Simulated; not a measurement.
# B4P8Sr2, r2SCAN: a self-consistent calculation at fixed positions

Program: an electronic-structure code (development build), plane waves with its own PAW datasets. The cell is a known structure type with other elements put in, at an estimated volume. It was generated, and needn't be a real material.

## Input

Lengths are in Å, energies in eV and positions fractional. Keys for the starting density, mixing and convergence are left out.

```yaml
crystal:
  lattice:
    - [2.783626, 4.799483, 0.0]
    - [2.783626, -4.799483, 0.0]
    - [0.0, 0.0, -9.609703]
  atoms:
    - { symbol: B, position: [0.2411, 0.7565, 0.0] }
    - { symbol: B, position: [0.7589, 0.2435, 0.0] }
    - { symbol: B, position: [0.7565, 0.2411, 0.5] }
    - { symbol: B, position: [0.2435, 0.7589, 0.5] }
    - { symbol: P, position: [0.5, 0.0, 0.6739] }
    - { symbol: P, position: [0.0, 0.5, 0.8261] }
    - { symbol: P, position: [0.5, 0.0, 0.3261] }
    - { symbol: P, position: [0.0, 0.5, 0.1739] }
    - { symbol: P, position: [0.6637, 0.8171, 0.0] }
    - { symbol: P, position: [0.3363, 0.1829, 0.0] }
    - { symbol: P, position: [0.8171, 0.6637, 0.5] }
    - { symbol: P, position: [0.1829, 0.3363, 0.5] }
    - { symbol: Sr, position: [0.5, 0.5, 0.75] }
    - { symbol: Sr, position: [0.5, 0.5, 0.25] }
kpoints:
  mp_grid: { grid: [4, 4, 2], shift: [0.0, 0.0, 0.5] }
magnetization:
  spin_polarized: false
scf:
  occupations: { method: cold, width: 0.2124 }
  lower_state_search: "off"
hamiltonian:
  pseudopotentials: { kind: paw }
  xc: r2scan
basis:
  ecutwfc: 500
```

## Result

- Free energy: -13803.7573 eV per cell, -985.9827 eV per atom (its zero depends on the PAW datasets)
- Energy extrapolated to zero smearing: -13803.7736 eV per cell
- Valence electrons: 72
- k-points at the start of the run: 7
- Spin: not polarised

Electrons near each atom are the smooth valence density's integral over a sphere (radii in Å: B 1.15, P 1.39, Sr 1.40). The spheres may overlap, only waves up to 11 Å⁻¹ are summed, and the values aren't ionic charges.

| Atom | Electrons |
|---|---|
| B 1 | 2.59 |
| B 2 | 2.59 |
| B 3 | 2.59 |
| B 4 | 2.59 |
| P 5 | 4.38 |
| P 6 | 4.38 |
| P 7 | 4.38 |
| P 8 | 4.38 |
| P 9 | 4.38 |
| P 10 | 4.38 |
| P 11 | 4.38 |
| P 12 | 4.38 |
| Sr 13 | 8.29 |
| Sr 14 | 8.29 |

Long-wave Fourier components of the smooth valence density, as its integral over the cell times exp(-iG·r), in electrons:

| h k l | d, Å | Re | Im |
|---|---|---|---|
| 0 1 0 | 4.816 | -14.4 | 0.00 |
| 1 0 0 | 4.816 | -14.4 | 0.00 |
| 0 0 2 | 4.805 | 0.13 | 0.00 |
| 1 -1 0 | 4.800 | -0.21 | 0.00 |
| 0 1 1 | 4.306 | -0.03 | 0.00 |
| 0 1 -1 | 4.306 | -0.03 | 0.00 |
| 1 0 1 | 4.306 | 0.03 | 0.00 |
| 1 0 -1 | 4.306 | 0.03 | 0.00 |
| 0 1 2 | 3.401 | 10.5 | 0.00 |
| 0 1 -2 | 3.401 | 10.5 | 0.00 |
| 1 0 2 | 3.401 | 10.5 | 0.00 |
| 1 0 -2 | 3.401 | 10.5 | 0.00 |
| 1 -1 2 | 3.396 | -6.76 | 0.00 |
| 1 -1 -2 | 3.396 | -6.76 | 0.00 |

This state isn't known to be the ground state.
